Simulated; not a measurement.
# Se2La, r2SCAN: a self-consistent calculation at fixed positions

Program: an electronic-structure code (development build), plane waves with its own PAW datasets. The cell is a crystal's, with a point defect. It was generated, and needn't be a real material.

## Input

Lengths are in Å, energies in eV and positions fractional. Keys for the starting density, mixing and convergence are left out.

```yaml
crystal:
  lattice:
    - [4.397084, -0.00432, 0.002405]
    - [-2.202283, 3.801841, 0.019367]
    - [0.006783, -2.490756, 7.765292]
  atoms:
    - { symbol: Se, position: [0.261655, 0.444943, 0.714079] }
    - { symbol: Se, position: [0.774791, 0.521688, 0.262162] }
    - { symbol: La, position: [0.434571, 0.978121, 0.555166] }
kpoints:
  mp_grid: { grid: [5, 5, 3], shift: [0.5, 0.0, 0.5] }
magnetization:
  spin_polarized: false
scf:
  occupations: { method: fermi_dirac, width: 0.0345 }
  lower_state_search: "off"
hamiltonian:
  pseudopotentials: { kind: paw }
  xc: r2scan
basis:
  ecutwfc: 500
```

## Result

- Free energy: -17224.1596 eV per cell, -5741.3865 eV per atom (its zero depends on the PAW datasets)
- Energy extrapolated to zero smearing: -17224.1506 eV per cell
- Valence electrons: 43
- k-points at the start of the run: 38
- Spin: not polarised

Electrons near each atom are the smooth valence density's integral over a sphere (radii in Å: Se 1.40, La 1.40). The spheres may overlap, only waves up to 11 Å⁻¹ are summed, and the values aren't ionic charges.

| Atom | Electrons |
|---|---|
| Se 1 | 15.24 |
| Se 2 | 14.71 |
| La 3 | 8.24 |

Long-wave Fourier components of the smooth valence density, as its integral over the cell times exp(-iG·r), in electrons:

| h k l | d, Å | Re | Im |
|---|---|---|---|
| 0 0 1 | 7.779 | -13.0 | 2.77 |
| 0 0 2 | 3.889 | -19.2 | -7.32 |
| 1 -1 0 | 3.762 | -0.32 | -2.45 |
| 1 0 0 | 3.757 | -3.96 | -2.50 |
| 0 1 -1 | 3.744 | -6.97 | -2.46 |
| 0 1 0 | 3.624 | -18.3 | -1.78 |
| 1 -1 1 | 3.616 | -18.9 | 3.16 |
| 1 0 -1 | 3.609 | -20.0 | 8.19 |
| 1 -1 -1 | 3.196 | 23.9 | -3.69 |
| 1 0 1 | 3.195 | 26.6 | -0.58 |
| 0 1 -2 | 3.168 | 25.5 | 2.21 |
| 0 1 1 | 2.962 | 4.44 | 2.20 |
| 1 -1 2 | 2.945 | -1.22 | 1.27 |
| 1 0 -2 | 2.939 | 3.79 | -4.93 |

This state isn't known to be the ground state.
